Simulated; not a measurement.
# FeCuNi2S4, PBE: a self-consistent calculation at fixed positions

Program: an electronic-structure code (development build), plane waves with its own PAW datasets. The cell is a known structure type with other elements put in, then strained and with its atoms displaced. It was generated, and needn't be a real material.

## Input

Lengths are in Å, energies in eV and positions fractional. Keys for the starting density, mixing and convergence are left out.

```yaml
crystal:
  lattice:
    - [-0.013272, 5.271155, 0.012485]
    - [5.282167, -0.013272, -0.019125]
    - [2.653231, 2.61668, -5.209045]
  atoms:
    - { symbol: Fe, position: [0.020856, 0.98718, 0.006654] }
    - { symbol: Cu, position: [0.49111, 0.481667, 0.005628] }
    - { symbol: Ni, position: [0.255545, 0.746469, 0.496848] }
    - { symbol: Ni, position: [0.745082, 0.236644, 0.490497] }
    - { symbol: S, position: [0.391235, 0.411957, 0.692399] }
    - { symbol: S, position: [0.639565, 0.105874, 0.273794] }
    - { symbol: S, position: [0.878994, 0.908571, 0.740082] }
    - { symbol: S, position: [0.106244, 0.596735, 0.289823] }
kpoints:
  mp_grid: { grid: [4, 4, 4], shift: [0.0, 0.5, 0.5] }
magnetization:
  spin_polarized: false
scf:
  occupations: { method: fermi_dirac }
  lower_state_search: "off"
hamiltonian:
  pseudopotentials: { kind: paw }
  xc: pbe
total_charge: 1
basis:
  ecutwfc: 420
```

## Result

- Free energy: -26402.7521 eV per cell, -3300.3440 eV per atom (its zero depends on the PAW datasets)
- Energy extrapolated to zero smearing: -26402.6107 eV per cell
- Valence electrons: 94
- k-points at the start of the run: 32
- Spin: not polarised

Electrons near each atom are the smooth valence density's integral over a sphere (radii in Å: Fe 1.40, Cu 1.40, Ni 1.38, S 1.32). The spheres may overlap, only waves up to 11 Å⁻¹ are summed, and the values aren't ionic charges.

| Atom | Electrons |
|---|---|
| Fe 1 | 15.48 |
| Cu 2 | 18.34 |
| Ni 3 | 17.97 |
| Ni 4 | 18.12 |
| S 5 | 5.45 |
| S 6 | 5.47 |
| S 7 | 5.32 |
| S 8 | 5.39 |

Long-wave Fourier components of the smooth valence density, as its integral over the cell times exp(-iG·r), in electrons:

| h k l | d, Å | Re | Im |
|---|---|---|---|
| 0 0 1 | 5.206 | -4.79 | -2.58 |
| 0 1 1 | 4.724 | -3.70 | -0.25 |
| 1 0 0 | 4.712 | -3.84 | -1.80 |
| 0 1 0 | 4.697 | -2.30 | -0.88 |
| 1 0 1 | 4.694 | -0.82 | -2.22 |
| 1 -1 0 | 3.740 | -1.45 | 0.13 |
| 1 1 1 | 3.722 | -1.13 | -1.46 |
| 1 -1 -1 | 3.050 | 53.0 | -15.3 |
| 1 1 2 | 3.030 | 52.0 | -6.56 |
| 1 -1 1 | 3.026 | 52.5 | 5.05 |
| 1 1 0 | 3.025 | 53.4 | 13.4 |
| 0 1 2 | 2.910 | -2.69 | 0.17 |
| 1 0 -1 | 2.905 | -2.63 | -1.46 |
| 1 0 2 | 2.892 | -6.53 | -1.79 |

This state isn't known to be the ground state.
